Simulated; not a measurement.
# O8Fe2Ti2, revPBE: a self-consistent calculation at fixed positions

Program: an electronic-structure code (development build), plane waves with its own PAW datasets. The cell is a known structure type with other elements put in, at an estimated volume. It was generated, and needn't be a real material.

## Input

Lengths are in Å, energies in eV and positions fractional. Keys for the starting density, mixing and convergence are left out.

```yaml
crystal:
  lattice:
    - [0.0, 3.68662948, 0.0]
    - [6.15394269, -1.84331474, 0.0]
    - [1.97652362, 0.0, -6.1194402]
  atoms:
    - { symbol: O, position: [0.11344, 0.27468, 0.4853] }
    - { symbol: O, position: [0.83876, 0.72532, 0.5147] }
    - { symbol: O, position: [0.25313, 0.51886, 0.8539] }
    - { symbol: O, position: [0.73427, 0.48114, 0.1461] }
    - { symbol: Fe, position: [0.10317, 0.20634, 0.76946] }
    - { symbol: Fe, position: [0.89683, 0.79366, 0.23054] }
    - { symbol: O, position: [0.37116, 0.72492, 0.201] }
    - { symbol: O, position: [0.64624, 0.27508, 0.799] }
    - { symbol: O, position: [0.08013, 0.10966, 0.1391] }
    - { symbol: O, position: [0.97047, 0.89034, 0.8609] }
    - { symbol: Ti, position: [0.20479, 0.39422, 0.18645] }
    - { symbol: Ti, position: [0.81057, 0.60578, 0.81355] }
kpoints:
  mp_grid: { grid: [5, 3, 3], shift: [0.5, 0.5, 0.0] }
magnetization:
  spin_polarized: false
scf:
  occupations: { method: fermi_dirac, width: 0.0336 }
  lower_state_search: "off"
hamiltonian:
  pseudopotentials: { kind: paw }
  xc: revpbe
basis:
  ecutwfc: 420
```

## Result

- Free energy: -18525.1451 eV per cell, -1543.7621 eV per atom (its zero depends on the PAW datasets)
- Energy extrapolated to zero smearing: -18525.1175 eV per cell
- Valence electrons: 104
- k-points at the start of the run: 23
- Spin: not polarised

Electrons near each atom are the smooth valence density's integral over a sphere (radii in Å: O 0.95, Fe 1.40, Ti 1.40). The spheres may overlap, only waves up to 11 Å⁻¹ are summed, and the values aren't ionic charges.

| Atom | Electrons |
|---|---|
| O 1 | 5.68 |
| O 2 | 5.68 |
| O 3 | 5.82 |
| O 4 | 5.82 |
| Fe 5 | 16.69 |
| Fe 6 | 16.69 |
| O 7 | 5.64 |
| O 8 | 5.64 |
| O 9 | 5.67 |
| O 10 | 5.67 |
| Ti 11 | 12.28 |
| Ti 12 | 12.28 |

Long-wave Fourier components of the smooth valence density, as its integral over the cell times exp(-iG·r), in electrons:

| h k l | d, Å | Re | Im |
|---|---|---|---|
| 0 0 1 | 6.119 | 17.6 | 0.00 |
| 0 1 0 | 5.856 | -14.0 | 0.00 |
| 0 1 1 | 5.083 | 13.3 | 0.00 |
| 0 1 -1 | 3.701 | -21.2 | 0.00 |
| 1 0 0 | 3.517 | 32.9 | -0.43 |
| 1 -1 0 | 3.517 | 32.9 | -0.43 |
| 1 0 1 | 3.178 | 0.05 | -0.19 |
| 1 -1 -1 | 3.178 | 0.05 | -0.19 |
| 0 1 2 | 3.136 | 1.88 | 0.00 |
| 0 0 2 | 3.060 | -34.5 | 0.00 |
| 0 2 1 | 3.028 | 28.5 | 0.00 |
| 1 0 -1 | 2.934 | 2.70 | -3.18 |
| 1 -1 1 | 2.934 | 2.70 | -3.18 |
| 0 2 0 | 2.928 | -21.9 | 0.00 |

This state isn't known to be the ground state.
